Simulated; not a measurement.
# Eu4S8Be4, a composed functional: a self-consistent calculation at fixed positions

Program: an electronic-structure code (development build), plane waves with its own PAW datasets. The cell is a known structure type with other elements put in, then strained and with its atoms displaced. It was generated, and needn't be a real material.

## Input

Lengths are in Å, energies in eV and positions fractional. Keys for the starting density, mixing and convergence are left out.

```yaml
crystal:
  lattice:
    - [6.427669, 0.02642, -0.084729]
    - [0.029149, 6.748142, -0.036989]
    - [-1.105856, -0.038882, 6.673687]
  atoms:
    - { symbol: Eu, position: [0.787098, 0.063085, 0.170504] }
    - { symbol: Eu, position: [0.170107, 0.545481, 0.282686] }
    - { symbol: Eu, position: [0.215365, 0.936134, 0.790999] }
    - { symbol: Eu, position: [0.817323, 0.449386, 0.683328] }
    - { symbol: S, position: [0.405813, 0.609154, 0.720048] }
    - { symbol: S, position: [0.573511, 0.07632, 0.794152] }
    - { symbol: S, position: [0.590172, 0.369345, 0.287354] }
    - { symbol: S, position: [0.422438, 0.866378, 0.216885] }
    - { symbol: Be, position: [0.390734, 0.157441, 0.43863] }
    - { symbol: Be, position: [0.586829, 0.64462, 0.065715] }
    - { symbol: Be, position: [0.574176, 0.863455, 0.544883] }
    - { symbol: Be, position: [0.40903, 0.355473, 0.942895] }
    - { symbol: S, position: [0.080525, 0.203872, 0.500881] }
    - { symbol: S, position: [0.9164, 0.731485, 0.98944] }
    - { symbol: S, position: [0.88692, 0.776463, 0.478292] }
    - { symbol: S, position: [0.067617, 0.287689, 0.015568] }
kpoints:
  mp_grid: { grid: [3, 3, 3], shift: [0.0, 0.5, 0.5] }
magnetization:
  spin_polarized: false
scf:
  occupations: { method: gaussian, width: 0.1134 }
  lower_state_search: "off"
hamiltonian:
  pseudopotentials: { kind: paw }
  xc:
    exchange: { pbe: { weight: 1.0, kappa: 0.817, mu: 0.2033 } }
    correlation: { pbe: { weight: 1.0, beta: 0.0318 } }
basis:
  ecutwfc: 420
```

## Result

- Free energy: -42682.1647 eV per cell, -2667.6353 eV per atom (its zero depends on the PAW datasets)
- Energy extrapolated to zero smearing: -42681.9054 eV per cell
- Valence electrons: 124
- k-points at the start of the run: 14
- Spin: not polarised

Electrons near each atom are the smooth valence density's integral over a sphere (radii in Å: Eu 1.40, S 1.32, Be 1.31). The spheres may overlap, only waves up to 11 Å⁻¹ are summed, and the values aren't ionic charges.

| Atom | Electrons |
|---|---|
| Eu 1 | 14.96 |
| Eu 2 | 14.93 |
| Eu 3 | 14.96 |
| Eu 4 | 14.84 |
| S 5 | 5.43 |
| S 6 | 5.52 |
| S 7 | 5.46 |
| S 8 | 5.47 |
| Be 9 | 1.78 |
| Be 10 | 1.78 |
| Be 11 | 1.91 |
| Be 12 | 1.66 |
| S 13 | 5.51 |
| S 14 | 5.49 |
| S 15 | 5.47 |
| S 16 | 5.52 |

Long-wave Fourier components of the smooth valence density, as its integral over the cell times exp(-iG·r), in electrons:

| h k l | d, Å | Re | Im |
|---|---|---|---|
| 0 1 0 | 6.748 | 0.04 | 0.74 |
| 0 0 1 | 6.658 | 2.11 | -0.74 |
| 1 0 0 | 6.327 | 14.5 | 1.24 |
| 1 0 -1 | 5.053 | -3.43 | 1.86 |
| 0 1 -1 | 4.764 | 16.1 | -2.24 |
| 0 1 1 | 4.715 | 10.5 | 2.63 |
| 1 1 0 | 4.631 | 5.45 | -0.88 |
| 1 -1 0 | 4.601 | -17.7 | 1.51 |
| 1 0 1 | 4.229 | 1.26 | -1.37 |
| 1 1 -1 | 4.071 | -31.0 | 4.09 |
| 1 -1 -1 | 4.019 | -32.6 | 4.73 |
| 1 -1 1 | 3.587 | 29.8 | 4.90 |
| 1 1 1 | 3.580 | 35.8 | 5.94 |
| 0 2 0 | 3.374 | 21.9 | 1.30 |

This state isn't known to be the ground state.
